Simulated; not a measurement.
# K2PtBr6, r2SCAN +U: a self-consistent calculation at fixed positions

Program: an electronic-structure code (development build), plane waves with its own PAW datasets. The cell is a known structure type with other elements put in, at an estimated volume. It was generated, and needn't be a real material.

## Input

Lengths are in Å, energies in eV and positions fractional. Keys for the starting density, mixing and convergence are left out.

```yaml
crystal:
  lattice:
    - [0.0, 4.975645, 4.975645]
    - [4.975645, 0.0, 4.975645]
    - [4.975645, 4.975645, 0.0]
  atoms:
    - { symbol: K, position: [0.25, 0.25, 0.25] }
    - { symbol: K, position: [0.75, 0.75, 0.75] }
    - { symbol: Pt, position: [0.0, 0.0, 0.0] }
    - { symbol: Br, position: [0.76027, 0.23973, 0.23973] }
    - { symbol: Br, position: [0.23973, 0.76027, 0.23973] }
    - { symbol: Br, position: [0.23973, 0.76027, 0.76027] }
    - { symbol: Br, position: [0.76027, 0.23973, 0.76027] }
    - { symbol: Br, position: [0.23973, 0.23973, 0.76027] }
    - { symbol: Br, position: [0.76027, 0.76027, 0.23973] }
kpoints:
  mp_grid: { grid: [3, 3, 3], shift: [0.0, 0.0, 0.0] }
magnetization:
  spin_polarized: false
scf:
  occupations: { method: gaussian, width: 0.2215 }
  lower_state_search: "off"
hamiltonian:
  pseudopotentials: { kind: paw }
  xc: r2scan
  hubbard:
    projectors: all-electron-ortho-atomic
    sites: [{ species: Br, l: p, u_eff: 1.12 }]
basis:
  ecutwfc: 500
```

## Result

- Free energy: -32387.2156 eV per cell, -3598.5795 eV per atom (its zero depends on the PAW datasets)
- Energy extrapolated to zero smearing: -32387.2156 eV per cell
- Valence electrons: 78
- k-points at the start of the run: 4
- Spin: not polarised

Electrons near each atom are the smooth valence density's integral over a sphere (radii in Å: K 1.40, Pt 1.40, Br 1.40). The spheres may overlap, only waves up to 11 Å⁻¹ are summed, and the values aren't ionic charges.

| Atom | Electrons |
|---|---|
| K 1 | 7.80 |
| K 2 | 7.80 |
| Pt 3 | 17.36 |
| Br 4 | 6.22 |
| Br 5 | 6.22 |
| Br 6 | 6.22 |
| Br 7 | 6.22 |
| Br 8 | 6.22 |
| Br 9 | 6.22 |

Eigenvalues of the Hubbard occupation matrices (for one spin):

- Br 4 4p: 0.75 0.98 0.98
- Br 5 4p: 0.75 0.98 0.98
- Br 6 4p: 0.75 0.98 0.98
- Br 7 4p: 0.75 0.98 0.98
- Br 8 4p: 0.75 0.98 0.98
- Br 9 4p: 0.75 0.98 0.98

Long-wave Fourier components of the smooth valence density, as its integral over the cell times exp(-iG·r), in electrons:

| h k l | d, Å | Re | Im |
|---|---|---|---|
| 0 0 1 | 5.745 | 17.5 | 0.00 |
| 0 1 0 | 5.745 | 17.5 | 0.00 |
| 1 0 0 | 5.745 | 17.5 | 0.00 |
| 1 1 1 | 5.745 | 17.5 | 0.00 |
| 0 1 1 | 4.976 | 10.9 | 0.00 |
| 1 0 1 | 4.976 | 10.9 | 0.00 |
| 1 1 0 | 4.976 | 10.9 | 0.00 |
| 0 1 -1 | 3.518 | 16.1 | 0.00 |
| 1 0 -1 | 3.518 | 16.1 | 0.00 |
| 1 1 2 | 3.518 | 16.1 | 0.00 |
| 1 2 1 | 3.518 | 16.1 | 0.00 |
| 1 -1 0 | 3.518 | 16.1 | 0.00 |
| 2 1 1 | 3.518 | 16.1 | 0.00 |
| 1 1 -1 | 3.000 | 10.4 | 0.00 |

This state isn't known to be the ground state.
